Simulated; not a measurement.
# MgCl2, a composed functional: a self-consistent calculation at fixed positions

Program: an electronic-structure code (development build), plane waves with its own PAW datasets. The cell matches entry 9009129 of the Crystallography Open Database, at 1.017 times its volume per atom.

## Input

Lengths are in Å, energies in eV and positions fractional. Keys for the starting density, mixing and convergence are left out.

```yaml
crystal:
  lattice:
    - [3.616113, 0.0, 0.0]
    - [-1.808056, 3.131648, 0.0]
    - [0.0, -2.087762, 5.895792]
  atoms:
    - { symbol: Mg, position: [0.0, 0.0, 0.0] }
    - { symbol: Cl, position: [0.25, 0.5, 0.75] }
    - { symbol: Cl, position: [0.75, 0.5, 0.25] }
kpoints:
  mp_grid: { grid: [6, 6, 3], shift: [0.0, 0.0, 0.5] }
magnetization:
  spin_polarized: false
scf:
  occupations: { method: fermi_dirac }
  lower_state_search: "off"
hamiltonian:
  pseudopotentials: { kind: paw }
  xc: { exchange: slater, correlation: pbe }
basis:
  ecutwfc: 420
```

## Result

- Free energy: -3946.4433 eV per cell, -1315.4811 eV per atom (its zero depends on the PAW datasets)
- Energy extrapolated to zero smearing: -3946.4433 eV per cell
- Valence electrons: 24
- k-points at the start of the run: 34
- Spin: not polarised

Electrons near each atom are the smooth valence density's integral over a sphere (radii in Å: Mg 1.40, Cl 1.28). The spheres may overlap, only waves up to 11 Å⁻¹ are summed, and the values aren't ionic charges.

| Atom | Electrons |
|---|---|
| Mg 1 | 8.97 |
| Cl 2 | 6.16 |
| Cl 3 | 6.16 |

Long-wave Fourier components of the smooth valence density, as its integral over the cell times exp(-iG·r), in electrons:

| h k l | d, Å | Re | Im |
|---|---|---|---|
| 0 0 1 | 5.896 | 8.75 | 0.00 |
| 0 1 -1 | 3.084 | 7.08 | 0.00 |
| 1 0 0 | 3.084 | 7.08 | 0.00 |
| 1 -1 0 | 3.084 | 7.08 | 0.00 |
| 0 1 0 | 2.952 | 0.21 | 0.00 |
| 1 0 -1 | 2.952 | 0.21 | 0.00 |
| 1 -1 1 | 2.952 | 0.21 | 0.00 |
| 0 0 2 | 2.948 | 0.26 | 0.00 |
| 0 1 -2 | 2.556 | 11.8 | 0.00 |
| 1 0 1 | 2.556 | 11.8 | 0.00 |
| 1 -1 -1 | 2.556 | 11.8 | 0.00 |
| 0 1 1 | 2.345 | 6.17 | 0.00 |
| 1 0 -2 | 2.345 | 6.17 | 0.00 |
| 1 -1 2 | 2.345 | 6.17 | 0.00 |

This state isn't known to be the ground state.
